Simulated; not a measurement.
# Os4Si4Sm2, PBE: a self-consistent calculation at fixed positions

Program: an electronic-structure code (development build), plane waves with its own PAW datasets. The cell is strained, with displaced atoms. It was generated, and needn't be a real material.

## Input

Lengths are in Å, energies in eV and positions fractional. Keys for the starting density, mixing and convergence are left out.

```yaml
crystal:
  lattice:
    - [-2.209984, 6.488321, 5.313595]
    - [4.155091, -0.023583, -0.082085]
    - [2.162817, 2.032692, -5.168528]
  atoms:
    - { symbol: Os, position: [0.376557, 0.15859, 0.897306] }
    - { symbol: Os, position: [0.865306, 0.271893, 0.352066] }
    - { symbol: Os, position: [0.106272, 0.7525, 0.61082] }
    - { symbol: Os, position: [0.650839, 0.709589, 0.145504] }
    - { symbol: Si, position: [0.184391, 0.335551, 0.462492] }
    - { symbol: Si, position: [0.68453, 0.332605, 0.93665] }
    - { symbol: Si, position: [0.285408, 0.651762, 0.056377] }
    - { symbol: Si, position: [0.821127, 0.601866, 0.553515] }
    - { symbol: Sm, position: [0.030179, 0.943521, 0.990358] }
    - { symbol: Sm, position: [0.514249, 0.032775, 0.4977] }
kpoints:
  mp_grid: { grid: [3, 5, 4], shift: [0.5, 0.0, 0.0] }
magnetization:
  spin_polarized: false
scf:
  occupations: { method: fermi_dirac }
  lower_state_search: "off"
hamiltonian:
  pseudopotentials: { kind: paw }
  xc: pbe
basis:
  ecutwfc: 420
```

## Result

- Free energy: -64564.3474 eV per cell, -6456.4347 eV per atom (its zero depends on the PAW datasets)
- Energy extrapolated to zero smearing: -64563.5490 eV per cell
- Valence electrons: 112
- k-points at the start of the run: 31
- Spin: not polarised

Electrons near each atom are the smooth valence density's integral over a sphere (radii in Å: Os 1.40, Si 1.40, Sm 1.40). The spheres may overlap, only waves up to 11 Å⁻¹ are summed, and the values aren't ionic charges.

| Atom | Electrons |
|---|---|
| Os 1 | 15.13 |
| Os 2 | 15.10 |
| Os 3 | 15.14 |
| Os 4 | 15.03 |
| Si 5 | 3.90 |
| Si 6 | 3.89 |
| Si 7 | 4.29 |
| Si 8 | 4.22 |
| Sm 9 | 13.76 |
| Sm 10 | 13.66 |

Long-wave Fourier components of the smooth valence density, as the integral over the cell of the density times exp(-iG·r), in electrons:

| h k l | d, Å | Re | Im |
|---|---|---|---|
| 1 0 0 | 7.967 | 2.74 | 1.86 |
| 0 0 1 | 5.266 | 0.45 | -3.68 |
| 1 0 -1 | 5.159 | -28.1 | -5.02 |
| 2 0 0 | 3.983 | 13.0 | -5.69 |
| 1 -1 -1 | 3.904 | 12.2 | -4.06 |
| 1 0 1 | 3.891 | 18.0 | -2.75 |
| 0 1 0 | 3.802 | 17.9 | 2.54 |
| 2 0 -1 | 3.763 | -5.15 | -4.52 |
| 0 1 1 | 3.671 | 2.24 | 10.6 |
| 1 -1 0 | 3.656 | -5.68 | -16.4 |
| 2 -1 -1 | 3.361 | -2.60 | 2.06 |
| 1 1 0 | 3.244 | -2.94 | -1.18 |
| 2 -1 0 | 2.989 | -13.6 | -0.29 |
| 1 1 1 | 2.958 | -14.3 | -5.55 |

This state isn't known to be the ground state. Spin polarisation was switched off, and a magnetic state may lie much lower.
